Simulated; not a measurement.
# Ag4LaGd3, r2SCAN: a self-consistent calculation at fixed positions

Program: an electronic-structure code (development build), plane waves with its own PAW datasets. The cell is a crystal's, with a point defect. It was generated, and needn't be a real material.

## Input

Lengths are in Å, energies in eV and positions fractional. Keys for the starting density, mixing and convergence are left out.

```yaml
crystal:
  lattice:
    - [3.622287, 0.000258, -3.622465]
    - [0.000349, 7.245214, -0.000167]
    - [3.622071, 9.1e-05, 3.622249]
  atoms:
    - { symbol: Ag, position: [0.015946, 0.996036, 0.006309] }
    - { symbol: Ag, position: [0.024153, 0.522831, 0.000691] }
    - { symbol: Ag, position: [0.51673, 0.01761, 0.52682] }
    - { symbol: Ag, position: [0.500021, 0.499123, 0.492806] }
    - { symbol: La, position: [0.994045, 0.277221, 0.516903] }
    - { symbol: Gd, position: [0.990886, 0.725249, 0.501393] }
    - { symbol: Gd, position: [0.487881, 0.24347, 0.014028] }
    - { symbol: Gd, position: [0.459462, 0.740764, 0.993631] }
kpoints:
  mp_grid: { grid: [4, 3, 4], shift: [0.5, 0.5, 0.5] }
magnetization:
  spin_polarized: false
scf:
  occupations: { method: fermi_dirac }
  lower_state_search: standard
hamiltonian:
  pseudopotentials: { kind: paw }
  xc: r2scan
basis:
  ecutwfc: 500
```

## Result

- Free energy: -64696.9346 eV per cell, -8087.1168 eV per atom (its zero depends on the PAW datasets)
- Energy extrapolated to zero smearing: -64696.7043 eV per cell
- Valence electrons: 141
- k-points at the start of the run: 24
- Spin: not polarised

Electrons near each atom are the smooth valence density's integral over a sphere (radii in Å: Ag 1.40, La 1.40, Gd 1.40). The spheres may overlap, only waves up to 11 Å⁻¹ are summed, and the values aren't ionic charges.

| Atom | Electrons |
|---|---|
| Ag 1 | 18.16 |
| Ag 2 | 18.29 |
| Ag 3 | 18.16 |
| Ag 4 | 18.25 |
| La 5 | 8.29 |
| Gd 6 | 15.91 |
| Gd 7 | 15.89 |
| Gd 8 | 15.91 |

Long-wave Fourier components of the smooth valence density, as its integral over the cell times exp(-iG·r), in electrons:

| h k l | d, Å | Re | Im |
|---|---|---|---|
| 0 1 0 | 7.245 | -4.24 | 7.92 |
| 1 0 0 | 5.123 | -6.74 | -6.07 |
| 0 0 1 | 5.122 | 7.26 | 1.52 |
| 1 1 0 | 4.183 | -0.13 | 13.9 |
| 0 1 1 | 4.183 | 2.45 | -0.10 |
| 1 -1 0 | 4.183 | -4.81 | -9.25 |
| 0 1 -1 | 4.183 | 4.15 | -5.09 |
| 0 2 0 | 3.623 | 15.6 | -10.7 |
| 1 0 -1 | 3.622 | 15.8 | -8.85 |
| 1 0 1 | 3.622 | 15.2 | -11.1 |
| 1 1 -1 | 3.240 | 3.91 | -3.02 |
| 1 1 1 | 3.240 | 6.44 | -9.22 |
| 1 -1 -1 | 3.240 | 1.83 | 8.77 |
| 1 -1 1 | 3.240 | -1.85 | 1.67 |

This state isn't known to be the ground state.
